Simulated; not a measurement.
# CoEu, a composed functional +U: a self-consistent calculation at fixed positions

Program: an electronic-structure code (development build), plane waves with its own PAW datasets. The cell is a known structure type with other elements put in, then strained and with its atoms displaced. It was generated, and needn't be a real material.

## Input

Lengths are in Å, energies in eV and positions fractional. Keys for the starting density, mixing and convergence are left out.

```yaml
crystal:
  lattice:
    - [3.506823, 0.017283, -0.098414]
    - [0.017283, 3.538892, 0.013351]
    - [-0.098414, 0.013351, 3.610039]
  atoms:
    - { symbol: Co, position: [0.519413, 0.595775, 0.543427] }
    - { symbol: Eu, position: [0.043273, 0.047604, 0.981986] }
kpoints:
  mp_grid: { grid: [5, 5, 5], shift: [0.5, 0.5, 0.0] }
magnetization:
  spin_polarized: false
scf:
  occupations: { method: fermi_dirac }
hamiltonian:
  pseudopotentials: { kind: paw }
  xc: { exchange: slater, correlation: vwn5 }
  hubbard:
    projectors: all-electron-ortho-atomic
    sites:
      - { species: Co, l: d, u_eff: 1.66 }
      - { species: Eu, l: f, u_eff: 5.96 }
basis:
  ecutwfc: 420
```

## Result

- Free energy: -13618.9053 eV per cell, -6809.4526 eV per atom (its zero depends on the PAW datasets)
- Energy extrapolated to zero smearing: -13618.8641 eV per cell
- Valence electrons: 34
- k-points at the start of the run: 63
- Spin: not polarised

Electrons near each atom are the smooth valence density's integral over a sphere (radii in Å: Co 1.39, Eu 1.40). The spheres may overlap, only waves up to 11 Å⁻¹ are summed, and the values aren't ionic charges.

| Atom | Electrons |
|---|---|
| Co 1 | 16.38 |
| Eu 2 | 14.66 |

Eigenvalues of the Hubbard occupation matrices (for one spin):

- Co 1 3d: 0.67 0.69 0.88 0.88 0.89
- Eu 2 4f: 0.02 0.02 0.02 0.02 1.00 1.00 1.00

Long-wave Fourier components of the smooth valence density, as its integral over the cell times exp(-iG·r), in electrons:

| h k l | d, Å | Re | Im |
|---|---|---|---|
| 0 0 1 | 3.606 | -2.30 | 4.99 |
| 0 1 0 | 3.539 | -0.85 | 4.55 |
| 1 0 0 | 3.503 | -3.11 | -1.25 |
| 1 0 -1 | 2.585 | 19.0 | -1.30 |
| 0 1 1 | 2.536 | 15.2 | -10.3 |
| 0 1 -1 | 2.516 | 18.0 | -6.85 |
| 1 1 0 | 2.502 | 15.1 | -11.8 |
| 1 -1 0 | 2.477 | 17.8 | 5.42 |
| 1 0 1 | 2.446 | 17.9 | -5.52 |
| 1 1 -1 | 2.089 | -4.07 | 0.36 |
| 1 -1 -1 | 2.086 | -0.98 | -7.27 |
| 1 1 1 | 2.024 | 0.10 | 5.46 |
| 1 -1 1 | 2.000 | -3.57 | -1.15 |
| 0 0 2 | 1.803 | 12.1 | -3.45 |

This state isn't known to be the ground state.
